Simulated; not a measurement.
# Mn2P2Se2, PBE: a self-consistent calculation at fixed positions

Program: an electronic-structure code (development build), plane waves with its own PAW datasets. The cell is a known structure type with other elements put in, then strained and with its atoms displaced. It was generated, and needn't be a real material.

## Input

Lengths are in Å, energies in eV and positions fractional. Keys for the starting density, mixing and convergence are left out.

```yaml
crystal:
  lattice:
    - [0.136388, -0.015977, 4.511892]
    - [3.169341, 0.003341, 0.097941]
    - [1.522426, 6.165946, -2.227406]
  atoms:
    - { symbol: Mn, position: [0.576685, 0.91684, 0.216511] }
    - { symbol: Mn, position: [0.383199, 0.049445, 0.750207] }
    - { symbol: P, position: [0.211254, 0.493677, 0.007289] }
    - { symbol: P, position: [0.764099, 0.556122, 0.955827] }
    - { symbol: Se, position: [0.175311, 0.878439, 0.431462] }
    - { symbol: Se, position: [0.836054, 0.220816, 0.583854] }
kpoints:
  mp_grid: { grid: [4, 6, 3], shift: [0.0, 0.5, 0.5] }
magnetization:
  spin_polarized: false
scf:
  occupations: { method: gaussian, width: 0.1223 }
  lower_state_search: "off"
hamiltonian:
  pseudopotentials: { kind: paw }
  xc: pbe
total_charge: -1
basis:
  ecutwfc: 420
```

## Result

- Free energy: -20230.8296 eV per cell, -3371.8049 eV per atom (its zero depends on the PAW datasets)
- Energy extrapolated to zero smearing: -20230.7993 eV per cell
- Valence electrons: 73
- k-points at the start of the run: 36
- Spin: not polarised

Electrons near each atom are the smooth valence density's integral over a sphere (radii in Å: Mn 1.40, P 1.39, Se 1.40). The spheres may overlap, only waves up to 11 Å⁻¹ are summed, and the values aren't ionic charges.

| Atom | Electrons |
|---|---|
| Mn 1 | 14.79 |
| Mn 2 | 15.30 |
| P 3 | 5.31 |
| P 4 | 5.34 |
| Se 5 | 15.40 |
| Se 6 | 15.34 |

Long-wave Fourier components of the smooth valence density, as its integral over the cell times exp(-iG·r), in electrons:

| h k l | d, Å | Re | Im |
|---|---|---|---|
| 0 0 1 | 6.156 | -14.9 | 2.42 |
| 1 0 -1 | 4.241 | -14.8 | -0.41 |
| 1 0 0 | 4.222 | -6.65 | -2.95 |
| 0 0 2 | 3.078 | -4.23 | -4.77 |
| 0 1 1 | 3.067 | 6.25 | 2.53 |
| 0 1 0 | 3.064 | 25.7 | -0.53 |
| 1 0 -2 | 3.045 | 6.47 | -2.01 |
| 1 0 1 | 3.024 | -8.30 | 3.81 |
| 1 1 0 | 2.668 | -0.65 | -11.2 |
| 1 -1 -1 | 2.518 | -1.15 | 6.69 |
| 0 1 2 | 2.509 | -24.2 | -1.46 |
| 0 1 -1 | 2.503 | -22.7 | 4.59 |
| 1 1 -1 | 2.450 | -22.4 | 4.49 |
| 1 1 1 | 2.446 | -14.2 | 6.81 |

This state isn't known to be the ground state.
